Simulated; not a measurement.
# Pa, PBE0: a self-consistent calculation at fixed positions

Program: an electronic-structure code (development build), plane waves with its own PAW datasets. The cell matches entry 1537782 of the Crystallography Open Database, at 0.995 times its volume per atom.

## Input

Lengths are in Å, energies in eV and positions fractional. Keys for the starting density, mixing and convergence are left out.

```yaml
crystal:
  lattice:
    - [-1.966432, 1.966432, 1.619063]
    - [1.966432, -1.966432, 1.619063]
    - [1.966432, 1.966432, -1.619063]
  atoms:
    - { symbol: Pa, position: [0.0, 0.0, 0.0] }
kpoints:
  mp_grid: { grid: [4, 4, 4], shift: [0, 0, 0] }
magnetization:
  spin_polarized: false
scf:
  occupations: { method: fermi_dirac }
hamiltonian:
  pseudopotentials: { kind: paw }
  xc: pbe0
basis:
  ecutwfc: 420
```

## Result

The hybrid ran on the mesh above. Its free energy and density were then corrected to a 7×7×6 mesh, by adding the change that a PBE run showed between the two meshes.

- Free energy: -13644.8090 eV per cell, -13644.8090 eV per atom (its zero depends on the PAW datasets)
- Valence electrons: 13
- k-points at the start of the run: 13
- Spin: not polarised

Electrons near each atom are the smooth valence density's integral over a sphere (radii in Å: Pa 1.40). The spheres may overlap, only waves up to 11 Å⁻¹ are summed, and the values aren't ionic charges.

| Atom | Electrons |
|---|---|
| Pa 1 | 9.90 |

Long-wave Fourier components of the smooth valence density, as its integral over the cell times exp(-iG·r), in electrons:

| h k l | d, Å | Re | Im |
|---|---|---|---|
| 0 0 1 | 2.781 | 3.89 | 0.00 |
| 1 -1 0 | 2.781 | 3.90 | 0.00 |
| 1 0 0 | 2.500 | 2.99 | 0.00 |
| 0 1 0 | 2.500 | 2.99 | 0.00 |
| 0 1 -1 | 2.500 | 2.99 | 0.00 |
| 1 0 -1 | 2.500 | 2.99 | 0.00 |
| 1 -1 1 | 1.966 | 1.37 | 0.00 |
| 1 -1 -1 | 1.966 | 1.37 | 0.00 |
| 1 1 -1 | 1.619 | 0.54 | 0.00 |
| 0 1 1 | 1.546 | 0.33 | 0.00 |
| 0 1 -2 | 1.546 | 0.33 | 0.00 |
| 1 0 1 | 1.546 | 0.33 | 0.00 |
| 1 0 -2 | 1.546 | 0.33 | 0.00 |
| 1 -2 0 | 1.546 | 0.33 | 0.00 |

This state isn't known to be the ground state.
